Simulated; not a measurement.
# Hf4Ge8, PBE: a self-consistent calculation at fixed positions

Program: an electronic-structure code (development build), plane waves with its own PAW datasets. The cell is strained, with displaced atoms. It was generated, and needn't be a real material.

## Input

Lengths are in Å, energies in eV and positions fractional. Keys for the starting density, mixing and convergence are left out.

```yaml
crystal:
  lattice:
    - [3.689649, -0.0067, 0.010513]
    - [1.857998, -7.504199, 0.020991]
    - [-0.020829, 0.015856, -7.525552]
  atoms:
    - { symbol: Hf, position: [0.144473, 0.7841, 0.344086] }
    - { symbol: Hf, position: [0.123513, 0.81155, 0.853523] }
    - { symbol: Hf, position: [0.930096, 0.227414, 0.131961] }
    - { symbol: Hf, position: [0.890569, 0.237661, 0.596435] }
    - { symbol: Ge, position: [0.783543, 0.468313, 0.397365] }
    - { symbol: Ge, position: [0.733657, 0.528089, 0.878439] }
    - { symbol: Ge, position: [0.211104, 0.520652, 0.134796] }
    - { symbol: Ge, position: [0.222107, 0.489209, 0.610443] }
    - { symbol: Ge, position: [0.435431, 0.105702, 0.399305] }
    - { symbol: Ge, position: [0.462802, 0.105773, 0.861695] }
    - { symbol: Ge, position: [0.495182, 0.914702, 0.13938] }
    - { symbol: Ge, position: [0.550108, 0.868879, 0.640791] }
kpoints:
  mp_grid: { grid: [5, 3, 3], shift: [0.0, 0.0, 0.0] }
magnetization:
  spin_polarized: false
scf:
  occupations: { method: fermi_dirac }
  lower_state_search: "off"
hamiltonian:
  pseudopotentials: { kind: paw }
  xc: pbe
basis:
  ecutwfc: 420
```

## Result

- Free energy: -97246.2161 eV per cell, -8103.8513 eV per atom (its zero depends on the PAW datasets)
- Energy extrapolated to zero smearing: -97246.1508 eV per cell
- Valence electrons: 216
- k-points at the start of the run: 23
- Spin: not polarised

Electrons near each atom are the smooth valence density's integral over a sphere (radii in Å: Hf 1.40, Ge 1.40). The spheres may overlap, only waves up to 11 Å⁻¹ are summed, and the values aren't ionic charges.

| Atom | Electrons |
|---|---|
| Hf 1 | 24.18 |
| Hf 2 | 24.21 |
| Hf 3 | 24.03 |
| Hf 4 | 24.45 |
| Ge 5 | 13.56 |
| Ge 6 | 13.07 |
| Ge 7 | 13.21 |
| Ge 8 | 13.33 |
| Ge 9 | 13.40 |
| Ge 10 | 13.22 |
| Ge 11 | 13.44 |
| Ge 12 | 13.43 |

Long-wave Fourier components of the smooth valence density, as its integral over the cell times exp(-iG·r), in electrons:

| h k l | d, Å | Re | Im |
|---|---|---|---|
| 0 0 1 | 7.525 | -6.78 | -2.80 |
| 0 1 0 | 7.501 | 8.48 | -1.37 |
| 0 1 -1 | 5.324 | 9.36 | 6.88 |
| 0 1 1 | 5.301 | 1.32 | 10.1 |
| 0 0 2 | 3.763 | -6.11 | -1.32 |
| 0 2 0 | 3.750 | -19.9 | 11.9 |
| 1 1 0 | 3.586 | 16.3 | -18.2 |
| 1 0 0 | 3.580 | 22.8 | -11.9 |
| 0 1 -2 | 3.369 | 34.7 | -27.8 |
| 0 2 -1 | 3.362 | 9.39 | -7.48 |
| 0 1 2 | 3.358 | -52.4 | -13.6 |
| 0 2 1 | 3.351 | 2.39 | -3.03 |
| 1 1 -1 | 3.245 | 2.91 | 3.88 |
| 1 0 -1 | 3.238 | 7.59 | 3.43 |

This state isn't known to be the ground state.
